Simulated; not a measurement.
# Rh4Gd2, PBE: a self-consistent calculation at fixed positions

Program: an electronic-structure code (development build), plane waves with its own PAW datasets. The cell is a known structure type with other elements put in, then strained and with its atoms displaced. It was generated, and needn't be a real material.

## Input

Lengths are in Å, energies in eV and positions fractional. Keys for the starting density, mixing and convergence are left out.

```yaml
crystal:
  lattice:
    - [-0.059882, 4.083161, 4.114019]
    - [4.0636, -0.037645, 4.091782]
    - [4.079392, 4.076716, -0.053437]
  atoms:
    - { symbol: Rh, position: [0.68494, 0.60148, 0.63601] }
    - { symbol: Rh, position: [0.077927, 0.64471, 0.593418] }
    - { symbol: Rh, position: [0.639867, 0.566405, 0.136241] }
    - { symbol: Rh, position: [0.588456, 0.124996, 0.683089] }
    - { symbol: Gd, position: [0.982864, 0.967052, 0.002804] }
    - { symbol: Gd, position: [0.274784, 0.224301, 0.252099] }
kpoints:
  mp_grid: { grid: [4, 4, 4], shift: [0.0, 0.0, 0.0] }
magnetization:
  spin_polarized: false
scf:
  occupations: { method: fermi_dirac }
  lower_state_search: "off"
hamiltonian:
  pseudopotentials: { kind: paw }
  xc: pbe
basis:
  ecutwfc: 420
```

## Result

- Free energy: -44262.8103 eV per cell, -7377.1351 eV per atom (its zero depends on the PAW datasets)
- Energy extrapolated to zero smearing: -44261.8621 eV per cell
- Valence electrons: 104
- k-points at the start of the run: 36
- Spin: not polarised

Electrons near each atom are the smooth valence density's integral over a sphere (radii in Å: Rh 1.40, Gd 1.40). The spheres may overlap, only waves up to 11 Å⁻¹ are summed, and the values aren't ionic charges.

| Atom | Electrons |
|---|---|
| Rh 1 | 16.16 |
| Rh 2 | 16.13 |
| Rh 3 | 15.95 |
| Rh 4 | 15.94 |
| Gd 5 | 15.75 |
| Gd 6 | 15.75 |

Long-wave Fourier components of the smooth valence density, as its integral over the cell times exp(-iG·r), in electrons:

| h k l | d, Å | Re | Im |
|---|---|---|---|
| 1 0 0 | 4.780 | -2.33 | 12.1 |
| 0 0 1 | 4.769 | -3.53 | 6.26 |
| 0 1 0 | 4.745 | -6.77 | 4.18 |
| 1 1 1 | 4.688 | 1.32 | -8.33 |
| 1 1 0 | 4.129 | -5.29 | 4.29 |
| 0 1 1 | 4.101 | 2.79 | -0.80 |
| 1 0 1 | 4.098 | -11.4 | 3.02 |
| 1 0 -1 | 2.937 | 18.1 | 1.74 |
| 0 1 -1 | 2.920 | 20.9 | -5.20 |
| 1 -1 0 | 2.915 | 18.5 | -20.7 |
| 2 1 1 | 2.898 | 23.7 | 4.53 |
| 1 1 2 | 2.883 | 17.7 | 5.53 |
| 1 2 1 | 2.883 | 17.1 | 17.5 |
| 1 1 -1 | 2.502 | 26.4 | -10.7 |

This state isn't known to be the ground state.
